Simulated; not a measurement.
# Cs2Fe4S6, PBE: a self-consistent calculation at fixed positions

Program: an electronic-structure code (development build), plane waves with its own PAW datasets. The cell is strained, with displaced atoms. It was generated, and needn't be a real material.

## Input

Lengths are in Å, energies in eV and positions fractional. Keys for the starting density, mixing and convergence are left out.

```yaml
crystal:
  lattice:
    - [4.784276, 5.809609, 0.007233]
    - [4.789725, -5.814087, 0.005091]
    - [-0.007097, -0.001013, -5.520908]
  atoms:
    - { symbol: Cs, position: [0.669473, 0.33376, 0.754777] }
    - { symbol: Cs, position: [0.342101, 0.672157, 0.245509] }
    - { symbol: Fe, position: [0.854318, 0.853164, 0.005301] }
    - { symbol: Fe, position: [0.137496, 0.13733, 0.502392] }
    - { symbol: Fe, position: [0.149888, 0.149989, 0.988343] }
    - { symbol: Fe, position: [0.862372, 0.868407, 0.489169] }
    - { symbol: S, position: [0.118123, 0.883916, 0.748002] }
    - { symbol: S, position: [0.885282, 0.110326, 0.232486] }
    - { symbol: S, position: [0.628278, 0.832418, 0.750465] }
    - { symbol: S, position: [0.371093, 0.166355, 0.243966] }
    - { symbol: S, position: [0.832354, 0.625754, 0.252755] }
    - { symbol: S, position: [0.160043, 0.366357, 0.750737] }
kpoints:
  mp_grid: { grid: [3, 3, 3], shift: [0.0, 0.0, 0.0] }
magnetization:
  spin_polarized: false
scf:
  occupations: { method: fermi_dirac }
  lower_state_search: "off"
hamiltonian:
  pseudopotentials: { kind: paw }
  xc: pbe
basis:
  ecutwfc: 420
```

## Result

- Free energy: -34683.1372 eV per cell, -2890.2614 eV per atom (its zero depends on the PAW datasets)
- Energy extrapolated to zero smearing: -34682.9753 eV per cell
- Valence electrons: 118
- k-points at the start of the run: 14
- Spin: not polarised

Electrons near each atom are the smooth valence density's integral over a sphere (radii in Å: Cs 1.40, Fe 1.40, S 1.32). The spheres may overlap, only waves up to 11 Å⁻¹ are summed, and the values aren't ionic charges.

| Atom | Electrons |
|---|---|
| Cs 1 | 6.69 |
| Cs 2 | 6.69 |
| Fe 3 | 15.97 |
| Fe 4 | 15.93 |
| Fe 5 | 16.07 |
| Fe 6 | 15.92 |
| S 7 | 5.33 |
| S 8 | 5.40 |
| S 9 | 5.34 |
| S 10 | 5.36 |
| S 11 | 5.37 |
| S 12 | 5.46 |

Long-wave Fourier components of the smooth valence density, as its integral over the cell times exp(-iG·r), in electrons:

| h k l | d, Å | Re | Im |
|---|---|---|---|
| 0 1 0 | 7.393 | 36.6 | -0.41 |
| 1 0 0 | 7.387 | 35.8 | 0.09 |
| 1 -1 0 | 5.812 | 57.8 | 0.49 |
| 0 0 1 | 5.521 | 0.94 | -0.17 |
| 1 1 0 | 4.787 | -9.08 | -0.78 |
| 0 1 -1 | 4.427 | -6.18 | -0.03 |
| 1 0 -1 | 4.427 | -1.02 | -0.29 |
| 0 1 1 | 4.420 | 3.05 | -0.59 |
| 1 0 1 | 4.418 | -1.72 | 0.26 |
| 1 -1 -1 | 4.003 | -0.98 | 0.35 |
| 1 -1 1 | 4.002 | 0.86 | -0.66 |
| 0 2 0 | 3.697 | -17.7 | 0.39 |
| 2 0 0 | 3.693 | -17.9 | 0.29 |
| 1 1 -1 | 3.621 | -5.64 | 0.33 |

This state isn't known to be the ground state.
